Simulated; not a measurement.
# In2Tb2Au4LaPb3, r2SCAN: a self-consistent calculation at fixed positions

Program: an electronic-structure code (development build), plane waves with its own PAW datasets. The cell is a stack of two films. It was generated, and needn't be a real material.

## Input

Lengths are in Å, energies in eV and positions fractional. Keys for the starting density, mixing and convergence are left out.

```yaml
crystal:
  lattice:
    - [4.85117, -0.017931, 0.00211]
    - [-0.017931, 4.799028, -0.022253]
    - [0.005557, -0.05862, 12.711407]
  atoms:
    - { symbol: In, position: [0.286951, 0.705018, 0.216862] }
    - { symbol: In, position: [0.747379, 0.117088, 0.479156] }
    - { symbol: Tb, position: [0.72044, 0.15535, 0.17894] }
    - { symbol: Tb, position: [0.226785, 0.675312, 0.457998] }
    - { symbol: Au, position: [0.804848, 0.611898, 0.065491] }
    - { symbol: Au, position: [0.282398, 0.116976, 0.346228] }
    - { symbol: Au, position: [0.207734, 0.172881, 0.060078] }
    - { symbol: Au, position: [0.73155, 0.607417, 0.328414] }
    - { symbol: La, position: [0.496758, 0.484512, 0.691023] }
    - { symbol: Pb, position: [0.029955, 0.943594, 0.68041] }
    - { symbol: Pb, position: [0.47976, 0.993662, 0.853589] }
    - { symbol: Pb, position: [0.006607, 0.483037, 0.847592] }
kpoints:
  mp_grid: { grid: [4, 4, 2], shift: [0.0, 0.0, 0.5] }
magnetization:
  spin_polarized: false
scf:
  occupations: { method: fermi_dirac }
  lower_state_search: standard
hamiltonian:
  pseudopotentials: { kind: paw }
  xc: r2scan
basis:
  ecutwfc: 500
```

## Result

- Free energy: -125810.9986 eV per cell, -10484.2499 eV per atom (its zero depends on the PAW datasets)
- Energy extrapolated to zero smearing: -125810.8045 eV per cell
- Valence electrons: 193
- k-points at the start of the run: 16
- Spin: not polarised

Electrons near each atom are the smooth valence density's integral over a sphere (radii in Å: In 1.40, Tb 1.40, Au 1.40, La 1.40, Pb 1.40). The spheres may overlap, only waves up to 11 Å⁻¹ are summed, and the values aren't ionic charges.

| Atom | Electrons |
|---|---|
| In 1 | 11.61 |
| In 2 | 11.49 |
| Tb 3 | 16.94 |
| Tb 4 | 16.99 |
| Au 5 | 17.89 |
| Au 6 | 18.10 |
| Au 7 | 17.87 |
| Au 8 | 18.01 |
| La 9 | 8.33 |
| Pb 10 | 12.21 |
| Pb 11 | 12.08 |
| Pb 12 | 12.11 |

Long-wave Fourier components of the smooth valence density, as its integral over the cell times exp(-iG·r), in electrons:

| h k l | d, Å | Re | Im |
|---|---|---|---|
| 0 0 1 | 12.711 | 1.71 | -37.4 |
| 0 0 2 | 6.356 | -8.05 | 7.59 |
| 1 0 0 | 4.851 | 4.76 | -3.93 |
| 0 1 0 | 4.799 | 4.17 | 1.82 |
| 1 0 1 | 4.534 | 11.0 | 17.1 |
| 1 0 -1 | 4.531 | -0.54 | 1.15 |
| 0 1 -1 | 4.503 | -1.96 | -14.9 |
| 0 1 1 | 4.476 | -6.40 | -11.5 |
| 0 0 3 | 4.237 | -1.85 | -31.5 |
| 1 0 2 | 3.858 | 23.5 | -15.0 |
| 1 0 -2 | 3.855 | -2.54 | 4.46 |
| 0 1 -2 | 3.847 | 5.33 | 2.94 |
| 0 1 2 | 3.813 | -9.65 | -7.16 |
| 1 -1 0 | 3.424 | -8.32 | -20.5 |

This state isn't known to be the ground state.
